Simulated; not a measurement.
# K2NaF6H, a composed functional: a self-consistent calculation at fixed positions

Program: an electronic-structure code (development build), plane waves with its own PAW datasets. The cell is a known structure type with other elements put in, at an estimated volume. It was generated, and needn't be a real material.

## Input

Lengths are in Å, energies in eV and positions fractional. Keys for the starting density, mixing and convergence are left out.

```yaml
crystal:
  lattice:
    - [0.0, 4.243734, 4.243734]
    - [4.243734, 0.0, 4.243734]
    - [4.243734, 4.243734, 0.0]
  atoms:
    - { symbol: K, position: [0.25, 0.25, 0.25] }
    - { symbol: K, position: [0.75, 0.75, 0.75] }
    - { symbol: Na, position: [0.5, 0.5, 0.5] }
    - { symbol: F, position: [0.76, 0.24, 0.24] }
    - { symbol: F, position: [0.24, 0.76, 0.24] }
    - { symbol: F, position: [0.24, 0.76, 0.76] }
    - { symbol: F, position: [0.76, 0.24, 0.76] }
    - { symbol: F, position: [0.24, 0.24, 0.76] }
    - { symbol: F, position: [0.76, 0.76, 0.24] }
    - { symbol: H, position: [0.0, 0.0, 0.0] }
kpoints:
  mp_grid: { grid: [4, 4, 4], shift: [0.0, 0.0, 0.0] }
magnetization:
  spin_polarized: false
scf:
  occupations: { method: cold, width: 0.2099 }
  lower_state_search: "off"
hamiltonian:
  pseudopotentials: { kind: paw }
  xc: { exchange: r2scan, correlation: pbe }
basis:
  ecutwfc: 500
```

## Result

- Free energy: -9446.2505 eV per cell, -944.6250 eV per atom (its zero depends on the PAW datasets)
- Energy extrapolated to zero smearing: -9446.2813 eV per cell
- Valence electrons: 70
- k-points at the start of the run: 8
- Spin: not polarised

Electrons near each atom are the smooth valence density's integral over a sphere (radii in Å: K 1.40, Na 1.40, F 0.96, H 0.66). The spheres may overlap, only waves up to 11 Å⁻¹ are summed, and the values aren't ionic charges.

| Atom | Electrons |
|---|---|
| K 1 | 7.79 |
| K 2 | 7.79 |
| Na 3 | 8.58 |
| F 4 | 6.57 |
| F 5 | 6.57 |
| F 6 | 6.57 |
| F 7 | 6.57 |
| F 8 | 6.57 |
| F 9 | 6.57 |
| H 10 | 0.21 |

Long-wave Fourier components of the smooth valence density, as its integral over the cell times exp(-iG·r), in electrons:

| h k l | d, Å | Re | Im |
|---|---|---|---|
| 0 0 1 | 4.900 | -4.71 | 0.00 |
| 0 1 0 | 4.900 | -4.71 | 0.00 |
| 1 0 0 | 4.900 | -4.71 | 0.00 |
| 1 1 1 | 4.900 | -4.71 | 0.00 |
| 0 1 1 | 4.244 | 7.79 | 0.00 |
| 1 0 1 | 4.244 | 7.79 | 0.00 |
| 1 1 0 | 4.244 | 7.79 | 0.00 |
| 0 1 -1 | 3.001 | 6.33 | 0.00 |
| 1 0 -1 | 3.001 | 6.33 | 0.00 |
| 1 1 2 | 3.001 | 6.33 | 0.00 |
| 1 2 1 | 3.001 | 6.33 | 0.00 |
| 1 -1 0 | 3.001 | 6.33 | 0.00 |
| 2 1 1 | 3.001 | 6.33 | 0.00 |
| 0 1 2 | 2.559 | -6.62 | 0.00 |

This state isn't known to be the ground state.
